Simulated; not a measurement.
# MoO6CoSr2, PBE: a self-consistent calculation at fixed positions

Program: an electronic-structure code (development build), plane waves with its own PAW datasets. The cell is strained, with displaced atoms. It was generated, and needn't be a real material.

## Input

Lengths are in Å, energies in eV and positions fractional. Keys for the starting density, mixing and convergence are left out.

```yaml
crystal:
  lattice:
    - [-0.213545, 3.992808, 4.049793]
    - [3.986965, -0.279958, 4.116206]
    - [3.808838, 3.881094, -0.101832]
  atoms:
    - { symbol: Mo, position: [0.990678, 0.993978, 0.997275] }
    - { symbol: O, position: [0.711098, 0.250618, 0.294822] }
    - { symbol: O, position: [0.258953, 0.737683, 0.239371] }
    - { symbol: O, position: [0.23797, 0.725108, 0.740577] }
    - { symbol: O, position: [0.730384, 0.25361, 0.797674] }
    - { symbol: O, position: [0.247446, 0.233127, 0.768126] }
    - { symbol: O, position: [0.738655, 0.725329, 0.265833] }
    - { symbol: Co, position: [0.490096, 0.495724, 0.493231] }
    - { symbol: Sr, position: [0.26571, 0.249172, 0.252993] }
    - { symbol: Sr, position: [0.756392, 0.748824, 0.740012] }
kpoints:
  mp_grid: { grid: [4, 4, 4], shift: [0.5, 0.0, 0.5] }
magnetization:
  spin_polarized: false
scf:
  occupations: { method: fermi_dirac }
  lower_state_search: "off"
hamiltonian:
  pseudopotentials: { kind: paw }
  xc: pbe
basis:
  ecutwfc: 420
```

## Result

- Free energy: -20580.1739 eV per cell, -2058.0174 eV per atom (its zero depends on the PAW datasets)
- Energy extrapolated to zero smearing: -20580.0865 eV per cell
- Valence electrons: 87
- k-points at the start of the run: 32
- Spin: not polarised

Electrons near each atom are the smooth valence density's integral over a sphere (radii in Å: Mo 1.40, O 0.95, Co 1.39, Sr 1.40). The spheres may overlap, only waves up to 11 Å⁻¹ are summed, and the values aren't ionic charges.

| Atom | Electrons |
|---|---|
| Mo 1 | 12.75 |
| O 2 | 5.66 |
| O 3 | 5.62 |
| O 4 | 5.62 |
| O 5 | 5.65 |
| O 6 | 5.61 |
| O 7 | 5.60 |
| Co 8 | 17.35 |
| Sr 9 | 8.00 |
| Sr 10 | 7.98 |

Long-wave Fourier components of the smooth valence density, as the integral over the cell of the density times exp(-iG·r), in electrons:

| h k l | d, Å | Re | Im |
|---|---|---|---|
| 0 1 0 | 4.901 | -5.85 | -0.08 |
| 1 0 0 | 4.800 | -6.77 | -0.47 |
| 0 0 1 | 4.617 | -4.57 | -0.55 |
| 1 1 1 | 4.467 | -4.15 | -1.17 |
| 1 1 0 | 4.131 | 21.4 | 4.27 |
| 1 0 1 | 4.060 | 21.6 | 3.50 |
| 0 1 1 | 3.990 | 21.5 | 0.86 |
| 1 -1 0 | 2.995 | 20.3 | -1.69 |
| 0 1 -1 | 2.958 | 20.1 | -1.93 |
| 1 0 -1 | 2.887 | 19.7 | -2.66 |
| 1 2 1 | 2.853 | 19.4 | -0.96 |
| 2 1 1 | 2.837 | 18.4 | 4.25 |
| 1 1 2 | 2.717 | 19.0 | 3.72 |
| 1 -1 1 | 2.544 | -5.86 | -0.56 |

This state isn't known to be the ground state. Spin polarisation was switched off, and a magnetic state may lie much lower.
